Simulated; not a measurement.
# Eu3PbOPr3InN, r2SCAN: a self-consistent calculation at fixed positions

Program: an electronic-structure code (development build), plane waves with its own PAW datasets. The cell is a stack of two films. It was generated, and needn't be a real material.

## Input

Lengths are in Å, energies in eV and positions fractional. Keys for the starting density, mixing and convergence are left out.

```yaml
crystal:
  lattice:
    - [5.184605, -0.017078, -0.015587]
    - [0.017078, -5.165602, -0.005663]
    - [-0.034312, 0.012466, 11.41949]
  atoms:
    - { symbol: Eu, position: [0.956245, 0.967174, 0.370928] }
    - { symbol: Eu, position: [0.948824, 0.537525, 0.118248] }
    - { symbol: Eu, position: [0.571317, 0.052627, 0.14924] }
    - { symbol: Pb, position: [0.498895, 0.500683, 0.366215] }
    - { symbol: O, position: [0.018849, 0.968411, 0.113148] }
    - { symbol: Pr, position: [0.218944, 0.861079, 0.83379] }
    - { symbol: Pr, position: [0.741782, 0.388823, 0.823973] }
    - { symbol: Pr, position: [0.205075, 0.36647, 0.622519] }
    - { symbol: In, position: [0.769041, 0.889103, 0.619804] }
    - { symbol: "N", position: [0.250624, 0.431886, 0.817532] }
kpoints:
  mp_grid: { grid: [4, 4, 2], shift: [0.5, 0.0, 0.0] }
magnetization:
  spin_polarized: false
scf:
  occupations: { method: fermi_dirac }
  lower_state_search: standard
hamiltonian:
  pseudopotentials: { kind: paw }
  xc: r2scan
basis:
  ecutwfc: 500
```

## Result

- Free energy: -65651.9134 eV per cell, -6565.1913 eV per atom (its zero depends on the PAW datasets)
- Energy extrapolated to zero smearing: -65651.2317 eV per cell
- Valence electrons: 128
- k-points at the start of the run: 16
- Spin: not polarised

Electrons near each atom are the smooth valence density's integral over a sphere (radii in Å: Eu 1.40, Pb 1.40, O 0.95, Pr 1.40, In 1.40, N 1.02). The spheres may overlap, only waves up to 11 Å⁻¹ are summed, and the values aren't ionic charges.

| Atom | Electrons |
|---|---|
| Eu 1 | 14.70 |
| Eu 2 | 14.78 |
| Eu 3 | 14.75 |
| Pb 4 | 12.07 |
| O 5 | 5.59 |
| Pr 6 | 10.47 |
| Pr 7 | 10.41 |
| Pr 8 | 10.47 |
| In 9 | 11.49 |
| N 10 | 4.83 |

Long-wave Fourier components of the smooth valence density, as its integral over the cell times exp(-iG·r), in electrons:

| h k l | d, Å | Re | Im |
|---|---|---|---|
| 0 0 1 | 11.419 | 1.61 | -6.68 |
| 0 0 2 | 5.710 | -17.2 | -8.27 |
| 1 0 0 | 5.184 | 13.0 | 10.5 |
| 0 1 0 | 5.165 | 3.63 | 1.93 |
| 1 0 -1 | 4.731 | -9.34 | -0.21 |
| 0 1 -1 | 4.710 | -5.28 | 8.28 |
| 1 0 1 | 4.710 | 14.7 | 0.19 |
| 0 1 1 | 4.703 | -0.77 | -10.8 |
| 1 0 -2 | 3.850 | -5.33 | 7.44 |
| 0 1 -2 | 3.835 | 2.61 | 10.3 |
| 1 0 2 | 3.827 | 15.0 | -5.66 |
| 0 1 2 | 3.826 | -1.03 | -4.75 |
| 0 0 3 | 3.806 | -12.0 | -20.0 |
| 1 1 0 | 3.671 | 3.11 | 18.3 |

This state isn't known to be the ground state.
